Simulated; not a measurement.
# Th2Br8, PBE: a self-consistent calculation at fixed positions

Program: an electronic-structure code (development build), plane waves with its own PAW datasets. The cell matches entry 4031208 of the Crystallography Open Database, at 1.019 times its volume per atom.

## Input

Lengths are in Å, energies in eV and positions fractional. Keys for the starting density, mixing and convergence are left out.

```yaml
crystal:
  lattice:
    - [-4.493911, 4.493911, 4.006832]
    - [4.493911, -4.493911, 4.006832]
    - [4.493911, 4.493911, -4.006832]
  atoms:
    - { symbol: Th, position: [0.125, 0.875, 0.25] }
    - { symbol: Th, position: [0.875, 0.125, 0.75] }
    - { symbol: Br, position: [0.357, 0.796, 0.561] }
    - { symbol: Br, position: [0.796, 0.735, 0.439] }
    - { symbol: Br, position: [0.735, 0.796, 0.939] }
    - { symbol: Br, position: [0.796, 0.357, 0.061] }
    - { symbol: Br, position: [0.643, 0.204, 0.439] }
    - { symbol: Br, position: [0.204, 0.643, 0.939] }
    - { symbol: Br, position: [0.265, 0.204, 0.061] }
    - { symbol: Br, position: [0.204, 0.265, 0.561] }
kpoints:
  mp_grid: { grid: [3, 3, 3], shift: [0.0, 0.0, 0.0] }
magnetization:
  spin_polarized: false
scf:
  occupations: { method: gaussian, width: 0.2058 }
  lower_state_search: "off"
hamiltonian:
  pseudopotentials: { kind: paw }
  xc: pbe
basis:
  ecutwfc: 420
```

## Result

- Free energy: -48750.0921 eV per cell, -4875.0092 eV per atom (its zero depends on the PAW datasets)
- Energy extrapolated to zero smearing: -48750.0921 eV per cell
- Valence electrons: 80
- k-points at the start of the run: 6
- Spin: not polarised

Electrons near each atom are the smooth valence density's integral over a sphere (radii in Å: Th 1.40, Br 1.40). The spheres may overlap, only waves up to 11 Å⁻¹ are summed, and the values aren't ionic charges.

| Atom | Electrons |
|---|---|
| Th 1 | 8.43 |
| Th 2 | 8.43 |
| Br 3 | 6.11 |
| Br 4 | 6.11 |
| Br 5 | 6.11 |
| Br 6 | 6.11 |
| Br 7 | 6.11 |
| Br 8 | 6.11 |
| Br 9 | 6.11 |
| Br 10 | 6.11 |

Long-wave Fourier components of the smooth valence density, as its integral over the cell times exp(-iG·r), in electrons:

| h k l | d, Å | Re | Im |
|---|---|---|---|
| 0 1 0 | 5.981 | 10.4 | 0.00 |
| 0 1 -1 | 5.981 | -10.4 | 0.00 |
| 1 0 0 | 5.981 | 10.4 | 0.00 |
| 1 0 -1 | 5.981 | 10.4 | 0.00 |
| 1 -1 1 | 4.494 | -18.5 | 0.00 |
| 1 -1 -1 | 4.494 | 18.5 | 0.00 |
| 0 1 1 | 3.593 | -1.28 | 0.00 |
| 0 1 -2 | 3.593 | 1.28 | 0.00 |
| 1 0 1 | 3.593 | 1.28 | 0.00 |
| 1 0 -2 | 3.593 | 1.28 | 0.00 |
| 1 -2 0 | 3.593 | 1.28 | 0.00 |
| 1 -2 1 | 3.593 | 1.28 | 0.00 |
| 2 -1 0 | 3.593 | 1.28 | 0.00 |
| 2 -1 -1 | 3.593 | -1.28 | 0.00 |

This state isn't known to be the ground state.
